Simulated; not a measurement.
# SnH6K2O6, PBE: a self-consistent calculation at fixed positions

Program: an electronic-structure code (development build), plane waves with its own PAW datasets. The cell is a slab in vacuum. It was generated, and needn't be a real material.

## Input

Lengths are in Å, energies in eV and positions fractional. Keys for the starting density, mixing and convergence are left out.

```yaml
crystal:
  lattice:
    - [5.589595, 0.0, 0.0]
    - [2.278521, 5.359619, 0.0]
    - [0.0, 0.0, 20.8076117]
  atoms:
    - { symbol: Sn, position: [0.068995, 0.122137, 0.50734025] }
    - { symbol: H, position: [0.291695, 0.423883, 0.44683072] }
    - { symbol: H, position: [0.939958, 0.427057, 0.59149565] }
    - { symbol: H, position: [0.476911, 0.968573, 0.55911101] }
    - { symbol: H, position: [0.898275, 0.814491, 0.55370206] }
    - { symbol: H, position: [0.229835, 0.798023, 0.40850436] }
    - { symbol: H, position: [0.669474, 0.264378, 0.44036191] }
    - { symbol: K, position: [0.419973, 0.469782, 0.57848656] }
    - { symbol: K, position: [0.758525, 0.752905, 0.42306465] }
    - { symbol: O, position: [0.35129, 0.247414, 0.44689406] }
    - { symbol: O, position: [0.870577, 0.434962, 0.54964048] }
    - { symbol: O, position: [0.309697, 0.950164, 0.58054619] }
    - { symbol: O, position: [0.813818, 0.954349, 0.55564879] }
    - { symbol: O, position: [0.253764, 0.762694, 0.45257833] }
    - { symbol: O, position: [0.842269, 0.231932, 0.42463049] }
kpoints:
  mp_grid: { grid: [4, 4, 1], shift: [0.0, 0.5, 0.0] }
magnetization:
  spin_polarized: false
scf:
  occupations: { method: fermi_dirac }
  lower_state_search: "off"
hamiltonian:
  pseudopotentials: { kind: paw }
  xc: pbe
efield:
  axis: 3
  dipole_correction: true
  amplitude: -0.074
basis:
  ecutwfc: 420
```

## Result

- Free energy: -12600.7636 eV per cell, -840.0509 eV per atom (its zero depends on the PAW datasets)
- Energy extrapolated to zero smearing: -12600.7636 eV per cell
- Valence electrons: 74
- k-points at the start of the run: 8
- Spin: not polarised

Electrons near each atom are the smooth valence density's integral over a sphere (radii in Å: Sn 1.40, H 0.66, K 1.40, O 0.95). The spheres may overlap, only waves up to 11 Å⁻¹ are summed, and the values aren't ionic charges.

| Atom | Electrons |
|---|---|
| Sn 1 | 12.58 |
| H 2 | 1.12 |
| H 3 | 1.12 |
| H 4 | 0.82 |
| H 5 | 1.77 |
| H 6 | 1.14 |
| H 7 | 1.08 |
| K 8 | 7.85 |
| K 9 | 7.82 |
| O 10 | 5.80 |
| O 11 | 5.92 |
| O 12 | 5.75 |
| O 13 | 6.02 |
| O 14 | 5.84 |
| O 15 | 5.82 |

Long-wave Fourier components of the smooth valence density, as its integral over the cell times exp(-iG·r), in electrons:

| h k l | d, Å | Re | Im |
|---|---|---|---|
| 0 0 1 | 20.808 | -68.0 | 1.03 |
| 0 0 2 | 10.404 | 51.7 | -1.75 |
| 0 0 3 | 6.936 | -29.5 | 1.96 |
| 0 1 0 | 5.360 | 8.10 | -6.53 |
| 0 0 4 | 5.202 | 6.93 | -1.73 |
| 0 1 1 | 5.190 | -7.43 | 6.35 |
| 0 1 -1 | 5.190 | -8.50 | 6.89 |
| 1 0 0 | 5.144 | 7.85 | -2.54 |
| 1 0 1 | 4.994 | -5.26 | 1.21 |
| 1 0 -1 | 4.994 | -11.1 | 4.27 |
| 0 1 2 | 4.764 | 6.65 | -6.48 |
| 0 1 -2 | 4.764 | 8.48 | -7.20 |
| 1 1 0 | 4.755 | 6.54 | -9.33 |
| 1 1 1 | 4.636 | -5.01 | 10.8 |

This state isn't known to be the ground state.
